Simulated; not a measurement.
# Cl6Br2SbI3, PBE: a self-consistent calculation at fixed positions

Program: an electronic-structure code (development build), plane waves with its own PAW datasets. The cell is strained, with displaced atoms. It was generated, and needn't be a real material.

## Input

Lengths are in Å, energies in eV and positions fractional. Keys for the starting density, mixing and convergence are left out.

```yaml
crystal:
  lattice:
    - [7.346207, -0.1007, 0.138499]
    - [1.045984, 7.241337, -0.111208]
    - [1.122057, -0.02546, 7.840221]
  atoms:
    - { symbol: Cl, position: [0.709104, 0.701184, 0.445008] }
    - { symbol: Cl, position: [0.274064, 0.307235, 0.555019] }
    - { symbol: Cl, position: [0.851367, 0.222544, 0.500709] }
    - { symbol: Cl, position: [0.131071, 0.778582, 0.512803] }
    - { symbol: Br, position: [0.50392, 0.242547, 0.910976] }
    - { symbol: Br, position: [0.503003, 0.747761, 0.092864] }
    - { symbol: Sb, position: [0.987523, 0.503993, 0.505195] }
    - { symbol: I, position: [0.674095, 0.229577, 0.169118] }
    - { symbol: I, position: [0.332866, 0.768723, 0.814209] }
    - { symbol: I, position: [0.000336, 0.000339, 0.007671] }
    - { symbol: Cl, position: [0.099001, 0.477577, 0.195544] }
    - { symbol: Cl, position: [0.90479, 0.537452, 0.796455] }
kpoints:
  mp_grid: { grid: [3, 3, 3], shift: [0.5, 0.5, 0.0] }
magnetization:
  spin_polarized: false
scf:
  occupations: { method: fermi_dirac }
  lower_state_search: "off"
hamiltonian:
  pseudopotentials: { kind: paw }
  xc: pbe
basis:
  ecutwfc: 420
```

## Result

- Free energy: -41070.6444 eV per cell, -3422.5537 eV per atom (its zero depends on the PAW datasets)
- Energy extrapolated to zero smearing: -41070.6408 eV per cell
- Valence electrons: 122
- k-points at the start of the run: 14
- Spin: not polarised

Electrons near each atom are the smooth valence density's integral over a sphere (radii in Å: Cl 1.28, Br 1.40, Sb 1.40, I 1.40). The spheres may overlap, only waves up to 11 Å⁻¹ are summed, and the values aren't ionic charges.

| Atom | Electrons |
|---|---|
| Cl 1 | 6.16 |
| Cl 2 | 6.17 |
| Cl 3 | 6.17 |
| Cl 4 | 6.18 |
| Br 5 | 5.95 |
| Br 6 | 5.90 |
| Sb 7 | 13.15 |
| I 8 | 14.92 |
| I 9 | 14.87 |
| I 10 | 14.97 |
| Cl 11 | 6.16 |
| Cl 12 | 6.24 |

Long-wave Fourier components of the smooth valence density, as its integral over the cell times exp(-iG·r), in electrons:

| h k l | d, Å | Re | Im |
|---|---|---|---|
| 0 0 1 | 7.816 | 5.36 | 0.90 |
| 0 1 0 | 7.255 | -8.15 | 1.02 |
| 1 0 0 | 7.191 | 17.6 | 1.70 |
| 1 0 1 | 5.777 | 4.88 | -0.28 |
| 1 1 0 | 5.477 | 14.3 | -0.24 |
| 0 1 -1 | 5.369 | 43.8 | -0.65 |
| 0 1 1 | 5.268 | 7.84 | -2.52 |
| 1 0 -1 | 4.912 | -33.1 | 0.35 |
| 1 -1 0 | 4.804 | -26.6 | -0.26 |
| 1 1 1 | 4.733 | 41.3 | 0.45 |
| 1 -1 1 | 4.332 | 11.1 | -0.98 |
| 1 1 -1 | 4.273 | 18.8 | 1.84 |
| 0 0 2 | 3.908 | 19.9 | -4.68 |
| 1 -1 -1 | 3.889 | 5.18 | 2.17 |

This state isn't known to be the ground state.
